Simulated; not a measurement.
# Mg2Na2Sb2, PBE: a self-consistent calculation at fixed positions

Program: an electronic-structure code (development build), plane waves with its own PAW datasets. The cell is strained, with displaced atoms. It was generated, and needn't be a real material.

## Input

Lengths are in Å, energies in eV and positions fractional. Keys for the starting density, mixing and convergence are left out.

```yaml
crystal:
  lattice:
    - [4.77594, -0.041633, -0.026181]
    - [-0.041633, 4.690412, 0.00953]
    - [-0.042987, 0.015647, 7.877511]
  atoms:
    - { symbol: Mg, position: [0.955878, 0.022708, 0.98567] }
    - { symbol: Mg, position: [0.485167, 0.549065, 0.006479] }
    - { symbol: Na, position: [0.520981, 0.053457, 0.624904] }
    - { symbol: Na, position: [0.015053, 0.54672, 0.350388] }
    - { symbol: Sb, position: [0.539125, 0.008277, 0.230981] }
    - { symbol: Sb, position: [0.988933, 0.545848, 0.804077] }
kpoints:
  mp_grid: { grid: [4, 4, 3], shift: [0.5, 0.0, 0.0] }
magnetization:
  spin_polarized: false
scf:
  occupations: { method: fermi_dirac }
  lower_state_search: "off"
hamiltonian:
  pseudopotentials: { kind: paw }
  xc: pbe
basis:
  ecutwfc: 420
```

## Result

- Free energy: -19792.1351 eV per cell, -3298.6892 eV per atom (its zero depends on the PAW datasets)
- Energy extrapolated to zero smearing: -19792.1346 eV per cell
- Valence electrons: 68
- k-points at the start of the run: 24
- Spin: not polarised

Electrons near each atom are the smooth valence density's integral over a sphere (radii in Å: Mg 1.40, Na 1.40, Sb 1.40). The spheres may overlap, only waves up to 11 Å⁻¹ are summed, and the values aren't ionic charges.

| Atom | Electrons |
|---|---|
| Mg 1 | 8.96 |
| Mg 2 | 8.90 |
| Na 3 | 8.18 |
| Na 4 | 8.18 |
| Sb 5 | 13.19 |
| Sb 6 | 13.24 |

Long-wave Fourier components of the smooth valence density, as the integral over the cell of the density times exp(-iG·r), in electrons:

| h k l | d, Å | Re | Im |
|---|---|---|---|
| 0 0 1 | 7.877 | 13.9 | -1.14 |
| 1 0 0 | 4.775 | 0.10 | 5.59 |
| 0 1 0 | 4.690 | 0.68 | 3.84 |
| 1 0 -1 | 4.103 | 2.48 | -9.40 |
| 1 0 1 | 4.064 | 3.44 | 12.8 |
| 0 1 1 | 4.037 | -2.61 | -6.64 |
| 0 1 -1 | 4.023 | -2.81 | 12.1 |
| 0 0 2 | 3.939 | -5.67 | 4.67 |
| 1 -1 0 | 3.376 | -18.7 | 1.62 |
| 1 1 0 | 3.317 | -16.7 | 10.1 |
| 1 -1 -1 | 3.115 | 13.2 | 4.80 |
| 1 -1 1 | 3.091 | 22.2 | 8.41 |
| 1 1 -1 | 3.062 | 17.3 | -4.59 |
| 1 0 -2 | 3.055 | -2.12 | -23.7 |

This state isn't known to be the ground state.
